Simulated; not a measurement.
# Li2Eu2Ga2S8, r2SCAN: a self-consistent calculation at fixed positions

Program: an electronic-structure code (development build), plane waves with its own PAW datasets. The cell is a known structure type with other elements put in, at an estimated volume. It was generated, and needn't be a real material.

## Input

Lengths are in Å, energies in eV and positions fractional. Keys for the starting density, mixing and convergence are left out.

```yaml
crystal:
  lattice:
    - [-10.027055, 0.0, 0.0]
    - [0.0, -4.945061, 3.082603]
    - [0.0, 4.945061, 3.082603]
  atoms:
    - { symbol: Li, position: [0.5, 0.608, 0.608] }
    - { symbol: Li, position: [0.0, 0.608, 0.608] }
    - { symbol: Eu, position: [0.5, 0.1139, 0.1139] }
    - { symbol: Eu, position: [0.0, 0.1139, 0.1139] }
    - { symbol: Ga, position: [0.25, 0.4124, 0.8548] }
    - { symbol: Ga, position: [0.75, 0.8548, 0.4124] }
    - { symbol: S, position: [0.75, 0.9205, 0.7949] }
    - { symbol: S, position: [0.25, 0.7949, 0.9205] }
    - { symbol: S, position: [0.25, 0.4136, 0.2176] }
    - { symbol: S, position: [0.75, 0.2176, 0.4136] }
    - { symbol: S, position: [0.5797, 0.6631, 0.2139] }
    - { symbol: S, position: [0.4203, 0.2139, 0.6631] }
    - { symbol: S, position: [0.9203, 0.6631, 0.2139] }
    - { symbol: S, position: [0.0797, 0.2139, 0.6631] }
kpoints:
  mp_grid: { grid: [2, 4, 4], shift: [0.0, 0.5, 0.5] }
magnetization:
  spin_polarized: false
scf:
  occupations: { method: gaussian, width: 0.2117 }
  lower_state_search: standard
hamiltonian:
  pseudopotentials: { kind: paw }
  xc: r2scan
basis:
  ecutwfc: 500
```

## Result

- Free energy: -32796.7189 eV per cell, -2342.6228 eV per atom (its zero depends on the PAW datasets)
- Energy extrapolated to zero smearing: -32796.5916 eV per cell
- Valence electrons: 114
- k-points at the start of the run: 16 (the crystal's symmetry wasn't imposed)
- Spin: not polarised

Electrons near each atom are the smooth valence density's integral over a sphere (radii in Å: Li 1.40, Eu 1.40, Ga 1.40, S 1.32). The spheres may overlap, only waves up to 11 Å⁻¹ are summed, and the values aren't ionic charges.

| Atom | Electrons |
|---|---|
| Li 1 | 2.48 |
| Li 2 | 2.48 |
| Eu 3 | 14.51 |
| Eu 4 | 14.51 |
| Ga 5 | 13.21 |
| Ga 6 | 13.22 |
| S 7 | 5.41 |
| S 8 | 5.41 |
| S 9 | 5.40 |
| S 10 | 5.40 |
| S 11 | 5.43 |
| S 12 | 5.43 |
| S 13 | 5.43 |
| S 14 | 5.43 |

Long-wave Fourier components of the smooth valence density, as its integral over the cell times exp(-iG·r), in electrons:

| h k l | d, Å | Re | Im |
|---|---|---|---|
| 0 0 1 | 5.232 | 13.5 | -13.1 |
| 0 1 0 | 5.232 | 13.5 | -13.1 |
| 2 0 0 | 5.013 | 0.20 | 0.00 |
| 0 1 -1 | 4.945 | 2.09 | 0.00 |
| 1 0 1 | 4.638 | 17.7 | -19.8 |
| 1 0 -1 | 4.638 | -17.7 | -19.8 |
| 1 1 0 | 4.638 | -17.7 | 19.8 |
| 1 -1 0 | 4.638 | 17.7 | 19.8 |
| 1 1 -1 | 4.435 | 8.08 | 0.01 |
| 1 -1 1 | 4.435 | -8.08 | 0.01 |
| 2 0 1 | 3.620 | 13.0 | -15.0 |
| 2 0 -1 | 3.620 | 13.0 | 15.0 |
| 2 1 0 | 3.620 | 13.0 | -15.0 |
| 2 -1 0 | 3.620 | 13.0 | 15.0 |

This state isn't known to be the ground state.
